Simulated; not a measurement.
# TaAl3, r2SCAN: a self-consistent calculation at fixed positions

Program: an electronic-structure code (development build), plane waves with its own PAW datasets. The cell is strained, with displaced atoms. It was generated, and needn't be a real material.

## Input

Lengths are in Å, energies in eV and positions fractional. Keys for the starting density, mixing and convergence are left out.

```yaml
crystal:
  lattice:
    - [-0.006351, 3.678951, 0.039035]
    - [3.693185, -0.006351, 0.026592]
    - [1.813855, 1.792907, -4.144282]
  atoms:
    - { symbol: Ta, position: [0.467802, 0.486151, 0.990284] }
    - { symbol: Al, position: [0.958468, 0.949489, 0.015521] }
    - { symbol: Al, position: [0.658175, 0.233272, 0.550234] }
    - { symbol: Al, position: [0.250149, 0.764981, 0.478565] }
kpoints:
  mp_grid: { grid: [5, 5, 4], shift: [0.0, 0.0, 0.0] }
magnetization:
  spin_polarized: false
scf:
  occupations: { method: fermi_dirac }
  lower_state_search: "off"
hamiltonian:
  pseudopotentials: { kind: paw }
  xc: r2scan
basis:
  ecutwfc: 500
```

## Result

- Free energy: -11566.0808 eV per cell, -2891.5202 eV per atom (its zero depends on the PAW datasets)
- Energy extrapolated to zero smearing: -11566.0686 eV per cell
- Valence electrons: 22
- k-points at the start of the run: 51
- Spin: not polarised

Electrons near each atom are the smooth valence density's integral over a sphere (radii in Å: Ta 1.40, Al 1.40). The spheres may overlap, only waves up to 11 Å⁻¹ are summed, and the values aren't ionic charges.

| Atom | Electrons |
|---|---|
| Ta 1 | 11.62 |
| Al 2 | 2.69 |
| Al 3 | 2.66 |
| Al 4 | 2.62 |

Long-wave Fourier components of the smooth valence density, as its integral over the cell times exp(-iG·r), in electrons:

| h k l | d, Å | Re | Im |
|---|---|---|---|
| 0 0 1 | 4.176 | 7.72 | 0.68 |
| 0 1 0 | 3.396 | -6.66 | -0.39 |
| 1 0 0 | 3.393 | -7.17 | -1.47 |
| 0 1 1 | 3.360 | -6.47 | -0.96 |
| 1 0 1 | 3.341 | -6.34 | -1.81 |
| 1 -1 0 | 2.611 | 5.27 | 0.47 |
| 1 1 1 | 2.601 | 4.89 | 1.91 |
| 1 0 -1 | 2.243 | -4.14 | -0.58 |
| 0 1 -1 | 2.239 | -4.18 | -0.10 |
| 1 1 0 | 2.233 | 3.98 | 1.17 |
| 1 -1 -1 | 2.219 | 4.05 | 0.20 |
| 1 -1 1 | 2.209 | 3.94 | 0.72 |
| 0 1 2 | 2.208 | -3.97 | -0.81 |
| 1 0 2 | 2.198 | -3.86 | -1.29 |

This state isn't known to be the ground state.
